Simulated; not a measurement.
# WRb2Br6, HSE06: a self-consistent calculation at fixed positions

Program: an electronic-structure code (development build), plane waves with its own PAW datasets. The cell is a known structure type with other elements put in, at an estimated volume. It was generated, and needn't be a real material.

## Input

Lengths are in Å, energies in eV and positions fractional. Keys for the starting density, mixing and convergence are left out.

```yaml
crystal:
  lattice:
    - [0.0, 5.122916, 5.122916]
    - [5.122916, 0.0, 5.122916]
    - [5.122916, 5.122916, 0.0]
  atoms:
    - { symbol: W, position: [0.0, 0.0, 0.0] }
    - { symbol: Rb, position: [0.25, 0.25, 0.25] }
    - { symbol: Rb, position: [0.75, 0.75, 0.75] }
    - { symbol: Br, position: [0.237, 0.763, 0.763] }
    - { symbol: Br, position: [0.763, 0.237, 0.763] }
    - { symbol: Br, position: [0.763, 0.237, 0.237] }
    - { symbol: Br, position: [0.237, 0.763, 0.237] }
    - { symbol: Br, position: [0.763, 0.763, 0.237] }
    - { symbol: Br, position: [0.237, 0.237, 0.763] }
kpoints:
  mp_grid: { grid: [2, 2, 2], shift: [0, 0, 0] }
magnetization:
  spin_polarized: false
scf:
  occupations: { method: gaussian, width: 0.2135 }
hamiltonian:
  pseudopotentials: { kind: paw }
  xc: hse06
basis:
  ecutwfc: 420
```

## Result

The hybrid ran on the mesh above. Its free energy and density were then corrected to a 3×3×3 mesh, by adding the change that a PBE run showed between the two meshes.

- Free energy: -33644.3678 eV per cell, -3738.2631 eV per atom (its zero depends on the PAW datasets)
- Valence electrons: 74
- k-points at the start of the run: 3
- Spin: not polarised

Electrons near each atom are the smooth valence density's integral over a sphere (radii in Å: W 1.40, Rb 1.40, Br 1.40). The spheres may overlap, only waves up to 11 Å⁻¹ are summed, and the values aren't ionic charges.

| Atom | Electrons |
|---|---|
| W 1 | 12.61 |
| Rb 2 | 7.45 |
| Rb 3 | 7.45 |
| Br 4 | 6.22 |
| Br 5 | 6.22 |
| Br 6 | 6.22 |
| Br 7 | 6.22 |
| Br 8 | 6.22 |
| Br 9 | 6.22 |

Long-wave Fourier components of the smooth valence density, as its integral over the cell times exp(-iG·r), in electrons:

| h k l | d, Å | Re | Im |
|---|---|---|---|
| 0 0 1 | 5.915 | 14.2 | 0.00 |
| 0 1 0 | 5.915 | 14.2 | 0.00 |
| 1 0 0 | 5.915 | 14.2 | 0.00 |
| 1 1 1 | 5.915 | 14.2 | 0.00 |
| 0 1 1 | 5.123 | 8.25 | 0.00 |
| 1 0 1 | 5.123 | 8.25 | 0.00 |
| 1 1 0 | 5.123 | 8.25 | 0.00 |
| 0 1 -1 | 3.622 | 11.4 | 0.00 |
| 1 0 -1 | 3.622 | 11.4 | 0.00 |
| 1 1 2 | 3.622 | 11.4 | 0.00 |
| 1 2 1 | 3.622 | 11.4 | 0.00 |
| 1 -1 0 | 3.622 | 11.4 | 0.00 |
| 2 1 1 | 3.622 | 11.4 | 0.00 |
| 0 1 2 | 3.089 | 6.98 | 0.00 |

This state isn't known to be the ground state.
